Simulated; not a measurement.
# Sn2H7, PBE: a self-consistent calculation at fixed positions

Program: an electronic-structure code (development build), plane waves with its own PAW datasets. The cell is a crystal's, with a point defect. It was generated, and needn't be a real material.

## Input

Lengths are in Å, energies in eV and positions fractional. Keys for the starting density, mixing and convergence are left out.

```yaml
crystal:
  lattice:
    - [-0.004348, 4.399047, -0.014856]
    - [4.28571, -2.203766, 0.025839]
    - [-0.18175, 2.224622, -7.397337]
  atoms:
    - { symbol: Sn, position: [0.935485, 0.75376, 0.737641] }
    - { symbol: Sn, position: [0.080034, 0.267932, 0.273362] }
    - { symbol: H, position: [0.977837, 0.477707, 0.802411] }
    - { symbol: H, position: [0.297529, 0.020825, 0.698194] }
    - { symbol: H, position: [0.041029, 0.530449, 0.209471] }
    - { symbol: H, position: [0.66341, 0.95776, 0.290509] }
    - { symbol: H, position: [0.748517, 0.652804, 0.564524] }
    - { symbol: H, position: [0.66957, 0.841639, 0.917807] }
    - { symbol: H, position: [0.344925, 0.155553, 0.08296] }
kpoints:
  mp_grid: { grid: [5, 4, 3], shift: [0.5, 0.0, 0.0] }
magnetization:
  spin_polarized: false
scf:
  occupations: { method: fermi_dirac }
  lower_state_search: "off"
hamiltonian:
  pseudopotentials: { kind: paw }
  xc: pbe
basis:
  ecutwfc: 420
```

## Result

- Free energy: -12154.7506 eV per cell, -1350.5278 eV per atom (its zero depends on the PAW datasets)
- Energy extrapolated to zero smearing: -12154.7089 eV per cell
- Valence electrons: 35
- k-points at the start of the run: 31
- Spin: not polarised

Electrons near each atom are the smooth valence density's integral over a sphere (radii in Å: Sn 1.40, H 0.66). The spheres may overlap, only waves up to 11 Å⁻¹ are summed, and the values aren't ionic charges.

| Atom | Electrons |
|---|---|
| Sn 1 | 12.91 |
| Sn 2 | 12.53 |
| H 3 | 0.72 |
| H 4 | 0.78 |
| H 5 | 0.76 |
| H 6 | 0.64 |
| H 7 | 0.68 |
| H 8 | 0.67 |
| H 9 | 0.63 |

Long-wave Fourier components of the smooth valence density, as its integral over the cell times exp(-iG·r), in electrons:

| h k l | d, Å | Re | Im |
|---|---|---|---|
| 0 0 1 | 7.389 | -1.99 | 0.42 |
| 0 1 0 | 4.282 | -0.47 | 0.94 |
| 1 -1 1 | 3.803 | 17.4 | 0.61 |
| 1 0 0 | 3.787 | 17.4 | -0.16 |
| 1 0 1 | 3.773 | -10.3 | 0.42 |
| 1 -1 0 | 3.767 | 7.02 | -0.37 |
| 0 1 -1 | 3.752 | 19.8 | -1.06 |
| 0 0 2 | 3.695 | -19.8 | 0.69 |
| 0 1 1 | 3.660 | -18.7 | 1.12 |
| 1 -1 2 | 3.094 | -9.86 | -0.34 |
| 1 0 -1 | 3.073 | 5.40 | -0.85 |
| 1 0 2 | 3.052 | -15.3 | 2.26 |
| 1 -1 -1 | 3.037 | -16.9 | -0.81 |
| 0 1 -2 | 2.838 | -2.05 | 0.12 |

This state isn't known to be the ground state.
